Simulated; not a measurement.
# HNd3Ge, r2SCAN: a self-consistent calculation at fixed positions

Program: an electronic-structure code (development build), plane waves with its own PAW datasets. The cell is a known structure type with other elements put in, then strained and with its atoms displaced. It was generated, and needn't be a real material.

## Input

Lengths are in Å, energies in eV and positions fractional. Keys for the starting density, mixing and convergence are left out.

```yaml
crystal:
  lattice:
    - [5.052678, -0.000695, 0.005846]
    - [-0.000695, 5.029839, 0.020614]
    - [0.005846, 0.020614, 5.053377]
  atoms:
    - { symbol: H, position: [0.508237, 0.50266, 0.494025] }
    - { symbol: Nd, position: [0.4886, 0.523767, 0.021432] }
    - { symbol: Nd, position: [0.969124, 0.497553, 0.523551] }
    - { symbol: Nd, position: [0.500697, 0.033691, 0.518521] }
    - { symbol: Ge, position: [0.02527, 0.020283, 0.00241] }
kpoints:
  mp_grid: { grid: [4, 4, 4], shift: [0.0, 0.5, 0.0] }
magnetization:
  spin_polarized: true
scf:
  occupations: { method: fermi_dirac }
hamiltonian:
  pseudopotentials: { kind: paw }
  xc: r2scan
basis:
  ecutwfc: 500
```

## Result

- Free energy: -26357.6142 eV per cell, -5271.5228 eV per atom (its zero depends on the PAW datasets)
- Energy extrapolated to zero smearing: -26357.5201 eV per cell
- Valence electrons: 57
- k-points at the start of the run: 32
- Spin: collinear
- Total spin moment of the cell: about 13.0 μB

Electrons near each atom are the smooth valence density's integral over a sphere (radii in Å: H 0.66, Nd 1.40, Ge 1.40). The spheres may overlap, only waves up to 11 Å⁻¹ are summed, and the values aren't ionic charges. The spin moments are the program's own, from other spheres that don't overlap.

| Atom | Electrons | Spin moment, μB |
|---|---|---|
| H 1 | 0.67 | 0.05 |
| Nd 2 | 11.61 | 3.47 |
| Nd 3 | 11.63 | 3.44 |
| Nd 4 | 11.63 | 3.46 |
| Ge 5 | 12.76 | -0.23 |

Long-wave Fourier components of the smooth valence density, as its integral over the cell times exp(-iG·r), in electrons:

| h k l | d, Å | Re | Im |
|---|---|---|---|
| 0 0 1 | 5.053 | 1.05 | 1.12 |
| 1 0 0 | 5.053 | 0.64 | -0.57 |
| 0 1 0 | 5.030 | 0.75 | -2.36 |
| 0 1 1 | 3.579 | 4.10 | 2.28 |
| 1 0 1 | 3.577 | 3.34 | -2.71 |
| 1 0 -1 | 3.569 | 4.01 | -5.04 |
| 1 -1 0 | 3.565 | 3.63 | -1.72 |
| 1 1 0 | 3.564 | 3.45 | -3.64 |
| 0 1 -1 | 3.550 | 3.39 | 0.93 |
| 1 1 1 | 2.923 | 27.0 | -5.85 |
| 1 -1 -1 | 2.919 | 26.9 | 6.25 |
| 1 -1 1 | 2.907 | 27.8 | 0.91 |
| 1 1 -1 | 2.902 | 27.0 | -0.50 |
| 0 0 2 | 2.527 | 24.3 | -4.29 |

This state isn't known to be the ground state. An open f shell has many self-consistent states, and a run often ends in a higher one.
